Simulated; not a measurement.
# PbO3Mn, a composed functional: a self-consistent calculation at fixed positions

Program: an electronic-structure code (development build), plane waves with its own PAW datasets. The cell is a known structure type with other elements put in, at an estimated volume. It was generated, and needn't be a real material.

## Input

Lengths are in Å, energies in eV and positions fractional. Keys for the starting density, mixing and convergence are left out.

```yaml
crystal:
  lattice:
    - [2.9093496, 2.91280753, 0.0]
    - [2.9093496, -2.91280753, 0.0]
    - [0.0, 0.0, -4.08395616]
  atoms:
    - { symbol: Pb, position: [0.0, 0.0, 0.0], spin: 0.0 }
    - { symbol: O, position: [0.482, 0.038, 0.5], spin: 0.0 }
    - { symbol: O, position: [0.962, 0.518, 0.5], spin: 0.0 }
    - { symbol: O, position: [0.48, 0.52, 0.0], spin: 0.0 }
    - { symbol: Mn, position: [0.469, 0.531, 0.5], spin: 4.5 }
kpoints:
  mp_grid: { grid: [3, 3, 3], shift: [0, 0, 0] }
magnetization:
  spin_polarized: true
scf:
  occupations: { method: fermi_dirac }
hamiltonian:
  pseudopotentials: { kind: paw }
  xc:
    exchange: pbe
    correlation: pbe
    exx: { coeff: 0.374, omega: 0.108 }
basis:
  ecutwfc: 420
```

## Result

The hybrid ran on the mesh above. Its free energy and density were then corrected to a 5×5×5 mesh, by adding the change that a PBE run showed between the two meshes.

- Free energy: -17508.3860 eV per cell, -3501.6772 eV per atom (its zero depends on the PAW datasets)
- Valence electrons: 47
- Spin: collinear
- Total spin moment of the cell: about 3.0 μB

Electrons near each atom are the smooth valence density's integral over a sphere (radii in Å: Pb 1.40, O 0.95, Mn 1.40). The spheres may overlap, only waves up to 11 Å⁻¹ are summed, and the values aren't ionic charges. The spin moments are the program's own, from other spheres that don't overlap.

| Atom | Electrons | Spin moment, μB |
|---|---|---|
| Pb 1 | 11.65 | 0.01 |
| O 2 | 5.49 | -0.73 |
| O 3 | 5.62 | -0.15 |
| O 4 | 5.60 | -0.25 |
| Mn 5 | 14.54 | 3.67 |

Long-wave Fourier components of the smooth valence density, as the integral over the cell of the density times exp(-iG·r), in electrons:

| h k l | d, Å | Re | Im |
|---|---|---|---|
| 0 1 0 | 4.117 | -7.60 | 2.33 |
| 1 0 0 | 4.117 | -7.14 | -2.26 |
| 0 0 1 | 4.084 | -7.43 | 0.00 |
| 1 -1 0 | 2.913 | 12.5 | 1.89 |
| 1 1 0 | 2.909 | 12.9 | -0.03 |
| 0 1 1 | 2.899 | 12.7 | -0.85 |
| 0 1 -1 | 2.899 | 12.7 | -0.85 |
| 1 0 1 | 2.899 | 12.6 | 0.81 |
| 1 0 -1 | 2.899 | 12.6 | 0.81 |
| 1 -1 1 | 2.371 | 8.09 | 0.16 |
| 1 -1 -1 | 2.371 | 8.09 | 0.16 |
| 1 1 1 | 2.370 | 7.93 | 0.00 |
| 1 1 -1 | 2.370 | 7.93 | 0.00 |
| 0 2 0 | 2.058 | 20.4 | -5.80 |

This state isn't known to be the ground state. The atoms' spin moments are those before the correction to the finer mesh.
